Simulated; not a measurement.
# CGeH6, PBE: a self-consistent calculation at fixed positions

Program: an electronic-structure code (development build), plane waves with its own PAW datasets. The system is an isolated atom, molecule or cluster in a periodic box.

## Input

Lengths are in Å, energies in eV and positions fractional. Keys for the starting density, mixing and convergence are left out.

```yaml
crystal:
  lattice:
    - [14.154969, 0.0, 0.0]
    - [0.0, 14.023769, 0.0]
    - [0.0, 0.0, 15.018415]
  atoms:
    - { symbol: C, position: [0.465925718, 0.504927776, 0.435177329] }
    - { symbol: Ge, position: [0.518113057, 0.504342188, 0.552653772] }
    - { symbol: H, position: [0.444709689, 0.439679397, 0.411101261] }
    - { symbol: H, position: [0.409093393, 0.554446949, 0.423672542] }
    - { symbol: H, position: [0.524621371, 0.521139619, 0.385573591] }
    - { symbol: H, position: [0.443149112, 0.520978793, 0.614426409] }
    - { symbol: H, position: [0.590906607, 0.587079308, 0.561820249] }
    - { symbol: H, position: [0.568359461, 0.412920692, 0.5691513] }
kpoints:
  mp_grid: { grid: [1, 1, 1], shift: [0.0, 0.0, 0.0] }
magnetization:
  spin_polarized: false
scf:
  occupations: { method: fermi_dirac }
  lower_state_search: "off"
hamiltonian:
  pseudopotentials: { kind: paw }
  xc: pbe
basis:
  ecutwfc: 420
```

## Result

- Free energy: -4641.0586 eV per cell, -580.1323 eV per atom (its zero depends on the PAW datasets)
- Energy extrapolated to zero smearing: -4641.0586 eV per cell
- Valence electrons: 24
- k-points at the start of the run: 1
- Spin: not polarised

Electrons near each atom are the smooth valence density's integral over a sphere (radii in Å: C 1.06, Ge 1.40, H 0.66). The spheres may overlap, only waves up to 11 Å⁻¹ are summed, and the values aren't ionic charges.

| Atom | Electrons |
|---|---|
| C 1 | 4.53 |
| Ge 2 | 13.81 |
| H 3 | 0.95 |
| H 4 | 0.88 |
| H 5 | 0.81 |
| H 6 | 0.76 |
| H 7 | 0.68 |
| H 8 | 0.72 |

Long-wave Fourier components of the smooth valence density, as its integral over the cell times exp(-iG·r), in electrons:

| h k l | d, Å | Re | Im |
|---|---|---|---|
| 0 0 1 | 15.018 | -21.6 | 2.77 |
| 1 0 0 | 14.155 | -22.8 | 0.64 |
| 0 1 0 | 14.024 | -23.0 | 0.73 |
| 1 0 1 | 10.301 | 19.2 | -3.38 |
| 1 0 -1 | 10.301 | 21.8 | 1.99 |
| 0 1 1 | 10.250 | 20.6 | -3.30 |
| 0 1 -1 | 10.250 | 20.8 | 2.00 |
| 1 1 0 | 9.962 | 21.9 | -1.17 |
| 1 -1 0 | 9.962 | 21.9 | 0.11 |
| 1 1 1 | 8.302 | -18.5 | 3.73 |
| 1 1 -1 | 8.302 | -21.0 | -1.41 |
| 1 -1 1 | 8.302 | -18.7 | 2.62 |
| 1 -1 -1 | 8.302 | -20.9 | -2.57 |
| 0 0 2 | 7.509 | 15.2 | -5.15 |

This state isn't known to be the ground state.
